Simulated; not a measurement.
# Mg2Si2Sm2, PBE: a self-consistent calculation at fixed positions

Program: an electronic-structure code (development build), plane waves with its own PAW datasets. The cell is a known structure type with other elements put in, then strained and with its atoms displaced. It was generated, and needn't be a real material.

## Input

Lengths are in Å, energies in eV and positions fractional. Keys for the starting density, mixing and convergence are left out.

```yaml
crystal:
  lattice:
    - [0.072816, 4.488314, 0.012382]
    - [4.096011, 0.072816, -0.057539]
    - [2.189619, 2.257925, -7.381565]
  atoms:
    - { symbol: Mg, position: [0.536819, 0.972162, 0.011328] }
    - { symbol: Mg, position: [0.002211, 0.504512, 0.995007] }
    - { symbol: Si, position: [0.134312, 0.110989, 0.775972] }
    - { symbol: Si, position: [0.863933, 0.887502, 0.245497] }
    - { symbol: Sm, position: [0.350611, 0.341859, 0.33665] }
    - { symbol: Sm, position: [0.642583, 0.688942, 0.648789] }
kpoints:
  mp_grid: { grid: [4, 5, 3], shift: [0.0, 0.0, 0.5] }
magnetization:
  spin_polarized: false
scf:
  occupations: { method: fermi_dirac }
  lower_state_search: "off"
hamiltonian:
  pseudopotentials: { kind: paw }
  xc: pbe
basis:
  ecutwfc: 420
```

## Result

- Free energy: -21601.3839 eV per cell, -3600.2307 eV per atom (its zero depends on the PAW datasets)
- Energy extrapolated to zero smearing: -21600.5910 eV per cell
- Valence electrons: 60
- k-points at the start of the run: 31
- Spin: not polarised

Electrons near each atom are the smooth valence density's integral over a sphere (radii in Å: Mg 1.40, Si 1.40, Sm 1.40). The spheres may overlap, only waves up to 11 Å⁻¹ are summed, and the values aren't ionic charges.

| Atom | Electrons |
|---|---|
| Mg 1 | 9.10 |
| Mg 2 | 9.18 |
| Si 3 | 3.28 |
| Si 4 | 3.30 |
| Sm 5 | 13.71 |
| Sm 6 | 13.69 |

Long-wave Fourier components of the smooth valence density, as its integral over the cell times exp(-iG·r), in electrons:

| h k l | d, Å | Re | Im |
|---|---|---|---|
| 0 0 1 | 7.357 | 3.43 | -1.14 |
| 1 0 0 | 4.299 | -10.8 | 1.50 |
| 1 0 1 | 4.283 | -3.26 | 1.88 |
| 0 1 1 | 3.973 | -7.61 | 1.16 |
| 0 1 0 | 3.915 | -7.05 | 2.61 |
| 0 0 2 | 3.678 | 4.00 | -0.82 |
| 1 0 -1 | 3.321 | 16.9 | 0.24 |
| 1 0 2 | 3.300 | 17.1 | 5.36 |
| 0 1 2 | 3.188 | 16.5 | 0.12 |
| 0 1 -1 | 3.099 | 15.9 | -0.44 |
| 1 1 1 | 3.076 | 5.54 | 0.34 |
| 1 -1 0 | 2.974 | 5.25 | 4.68 |
| 1 1 2 | 2.856 | -24.6 | 1.02 |
| 1 1 0 | 2.821 | -20.6 | 1.19 |

This state isn't known to be the ground state.
